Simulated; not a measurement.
# Ho3Sn3Au3, PBE: a self-consistent calculation at fixed positions

Program: an electronic-structure code (development build), plane waves with its own PAW datasets. The cell is a known structure type with other elements put in, then strained and with its atoms displaced. It was generated, and needn't be a real material.

## Input

Lengths are in Å, energies in eV and positions fractional. Keys for the starting density, mixing and convergence are left out.

```yaml
crystal:
  lattice:
    - [3.449229, 6.44358, 0.132497]
    - [-3.725163, 6.602891, 0.225527]
    - [-0.046945, 0.104308, 3.820964]
  atoms:
    - { symbol: Ho, position: [0.587404, 0.424555, 0.49382] }
    - { symbol: Ho, position: [0.419084, 0.980075, 0.490055] }
    - { symbol: Ho, position: [0.995973, 0.585282, 0.533806] }
    - { symbol: Sn, position: [0.247856, 0.742669, 0.976982] }
    - { symbol: Sn, position: [0.742902, 0.003912, 0.014888] }
    - { symbol: Sn, position: [0.989378, 0.237246, 0.028597] }
    - { symbol: Au, position: [0.354974, 0.342228, 0.983825] }
    - { symbol: Au, position: [0.673498, 0.675017, 0.011519] }
    - { symbol: Au, position: [0.983139, 0.020094, 0.529747] }
kpoints:
  mp_grid: { grid: [3, 3, 5], shift: [0.5, 0.0, 0.5] }
magnetization:
  spin_polarized: false
scf:
  occupations: { method: fermi_dirac }
  lower_state_search: "off"
hamiltonian:
  pseudopotentials: { kind: paw }
  xc: pbe
basis:
  ecutwfc: 420
```

## Result

- Free energy: -91474.8633 eV per cell, -10163.8737 eV per atom (its zero depends on the PAW datasets)
- Energy extrapolated to zero smearing: -91473.8585 eV per cell
- Valence electrons: 162
- k-points at the start of the run: 23
- Spin: not polarised

Electrons near each atom are the smooth valence density's integral over a sphere (radii in Å: Ho 1.40, Sn 1.40, Au 1.40). The spheres may overlap, only waves up to 11 Å⁻¹ are summed, and the values aren't ionic charges.

| Atom | Electrons |
|---|---|
| Ho 1 | 19.20 |
| Ho 2 | 19.13 |
| Ho 3 | 19.12 |
| Sn 4 | 12.56 |
| Sn 5 | 12.60 |
| Sn 6 | 12.62 |
| Au 7 | 18.11 |
| Au 8 | 18.15 |
| Au 9 | 18.41 |

Long-wave Fourier components of the smooth valence density, as its integral over the cell times exp(-iG·r), in electrons:

| h k l | d, Å | Re | Im |
|---|---|---|---|
| 1 1 0 | 6.511 | 2.53 | -0.62 |
| 0 1 0 | 6.395 | -1.79 | 1.85 |
| 1 0 0 | 6.170 | -3.25 | 5.31 |
| 0 0 1 | 3.816 | -3.53 | 3.46 |
| 1 2 0 | 3.785 | 12.5 | -20.6 |
| 2 1 0 | 3.645 | 13.4 | 5.58 |
| 1 -1 0 | 3.584 | 10.9 | -5.54 |
| 1 1 1 | 3.372 | -9.48 | 6.44 |
| 0 1 1 | 3.347 | -7.65 | -2.34 |
| 2 2 0 | 3.256 | 16.0 | 1.07 |
| 1 0 1 | 3.253 | -3.06 | 4.39 |
| 1 0 -1 | 3.238 | -10.1 | -5.08 |
| 1 1 -1 | 3.217 | 0.30 | 4.21 |
| 0 1 -1 | 3.211 | -2.73 | 1.66 |

This state isn't known to be the ground state.
